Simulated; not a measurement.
# NdBaFe2O5, PBE: a self-consistent calculation at fixed positions

Program: an electronic-structure code (development build), plane waves with its own PAW datasets. The cell is strained, with displaced atoms. It was generated, and needn't be a real material.

## Input

Lengths are in Å, energies in eV and positions fractional. Keys for the starting density, mixing and convergence are left out.

```yaml
crystal:
  lattice:
    - [3.831142, -0.006225, -0.04943]
    - [-0.006218, 3.874614, 0.024619]
    - [-0.095372, 0.047558, 7.436411]
  atoms:
    - { symbol: Nd, position: [0.981284, 0.993198, 0.50015] }
    - { symbol: Ba, position: [0.008035, 0.997121, 0.99295] }
    - { symbol: Fe, position: [0.534243, 0.475524, 0.297578] }
    - { symbol: Fe, position: [0.508193, 0.500878, 0.72175] }
    - { symbol: O, position: [0.467411, 0.512291, 0.000582] }
    - { symbol: O, position: [0.517554, 0.950582, 0.300496] }
    - { symbol: O, position: [0.502607, 0.988302, 0.706404] }
    - { symbol: O, position: [0.961197, 0.539112, 0.266593] }
    - { symbol: O, position: [0.979183, 0.50629, 0.6985] }
kpoints:
  mp_grid: { grid: [5, 5, 3], shift: [0.0, 0.0, 0.0] }
magnetization:
  spin_polarized: false
scf:
  occupations: { method: fermi_dirac }
  lower_state_search: "off"
hamiltonian:
  pseudopotentials: { kind: paw }
  xc: pbe
basis:
  ecutwfc: 420
```

## Result

- Free energy: -25081.7752 eV per cell, -2786.8639 eV per atom (its zero depends on the PAW datasets)
- Energy extrapolated to zero smearing: -25081.4352 eV per cell
- Valence electrons: 86
- k-points at the start of the run: 38
- Spin: not polarised

Electrons near each atom are the smooth valence density's integral over a sphere (radii in Å: Nd 1.40, Ba 1.40, Fe 1.40, O 0.95). The spheres may overlap, only waves up to 11 Å⁻¹ are summed, and the values aren't ionic charges.

| Atom | Electrons |
|---|---|
| Nd 1 | 11.65 |
| Ba 2 | 7.45 |
| Fe 3 | 16.78 |
| Fe 4 | 16.48 |
| O 5 | 5.59 |
| O 6 | 5.71 |
| O 7 | 5.70 |
| O 8 | 5.75 |
| O 9 | 5.72 |

Long-wave Fourier components of the smooth valence density, as the integral over the cell of the density times exp(-iG·r), in electrons:

| h k l | d, Å | Re | Im |
|---|---|---|---|
| 0 0 1 | 7.434 | -10.9 | 0.58 |
| 0 1 0 | 3.874 | -17.0 | 2.32 |
| 1 0 0 | 3.830 | -17.0 | 5.62 |
| 0 0 2 | 3.717 | -21.0 | 1.49 |
| 0 1 1 | 3.454 | -2.96 | 0.01 |
| 1 0 -1 | 3.441 | -4.40 | -2.91 |
| 0 1 -1 | 3.418 | -3.34 | -0.14 |
| 1 0 1 | 3.370 | 1.33 | -4.07 |
| 1 -1 0 | 2.728 | 17.5 | -3.60 |
| 1 1 0 | 2.720 | 17.4 | -1.36 |
| 1 0 -2 | 2.702 | 23.7 | -0.72 |
| 0 1 2 | 2.699 | 23.6 | -0.63 |
| 0 1 -2 | 2.665 | 22.8 | -0.40 |
| 1 0 2 | 2.634 | 20.6 | -8.27 |

This state isn't known to be the ground state. Spin polarisation was switched off, and a magnetic state may lie much lower.
